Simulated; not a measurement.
# SnCoS4Cu2, LDA: a self-consistent calculation at fixed positions

Program: an electronic-structure code (development build), plane waves with its own PAW datasets. The cell matches entry 1533607 of the Crystallography Open Database, at 1.005 times its volume per atom.

## Input

Lengths are in Å, energies in eV and positions fractional. Keys for the starting density, mixing and convergence are left out.

```yaml
crystal:
  lattice:
    - [0.0, 5.403804, 0.0]
    - [5.403804, 0.0, 0.0]
    - [2.701902, 2.701902, -5.402702]
  atoms:
    - { symbol: Sn, position: [0.5, 0.5, 0.0] }
    - { symbol: Co, position: [0.0, 0.0, 0.0] }
    - { symbol: S, position: [0.3753, 0.3753, 0.7336] }
    - { symbol: S, position: [0.6247, 0.1089, 0.2664] }
    - { symbol: S, position: [0.8911, 0.8911, 0.7336] }
    - { symbol: S, position: [0.1089, 0.6247, 0.2664] }
    - { symbol: Cu, position: [0.75, 0.25, 0.5] }
    - { symbol: Cu, position: [0.25, 0.75, 0.5] }
kpoints:
  mp_grid: { grid: [4, 4, 4], shift: [0.0, 0.0, 0.0] }
magnetization:
  spin_polarized: false
scf:
  occupations: { method: gaussian, width: 0.2675 }
  lower_state_search: "off"
hamiltonian:
  pseudopotentials: { kind: paw }
  xc: lda
basis:
  ecutwfc: 420
```

## Result

- Free energy: -27533.5798 eV per cell, -3441.6975 eV per atom (its zero depends on the PAW datasets)
- Energy extrapolated to zero smearing: -27533.4252 eV per cell
- Valence electrons: 93
- k-points at the start of the run: 13
- Spin: not polarised

Electrons near each atom are the smooth valence density's integral over a sphere (radii in Å: Sn 1.40, Co 1.39, S 1.32, Cu 1.40). The spheres may overlap, only waves up to 11 Å⁻¹ are summed, and the values aren't ionic charges.

| Atom | Electrons |
|---|---|
| Sn 1 | 12.39 |
| Co 2 | 16.55 |
| S 3 | 5.39 |
| S 4 | 5.39 |
| S 5 | 5.39 |
| S 6 | 5.39 |
| Cu 7 | 18.80 |
| Cu 8 | 18.80 |

Long-wave Fourier components of the smooth valence density, as its integral over the cell times exp(-iG·r), in electrons:

| h k l | d, Å | Re | Im |
|---|---|---|---|
| 0 0 1 | 5.403 | -9.82 | 0.00 |
| 0 1 0 | 4.833 | 4.64 | 0.00 |
| 0 1 1 | 4.833 | 4.64 | 0.00 |
| 1 0 0 | 4.833 | 4.64 | 0.00 |
| 1 0 1 | 4.833 | 4.64 | 0.00 |
| 1 1 1 | 3.821 | -8.34 | 0.00 |
| 1 -1 0 | 3.821 | -8.34 | 0.00 |
| 1 1 0 | 3.120 | 50.7 | 11.0 |
| 1 1 2 | 3.120 | 50.7 | -11.0 |
| 1 -1 1 | 3.120 | 50.7 | 11.0 |
| 1 -1 -1 | 3.120 | 50.7 | -11.0 |
| 0 1 2 | 2.997 | 4.11 | 0.00 |
| 0 1 -1 | 2.997 | 4.11 | 0.00 |
| 1 0 2 | 2.997 | 4.11 | 0.00 |

This state isn't known to be the ground state.
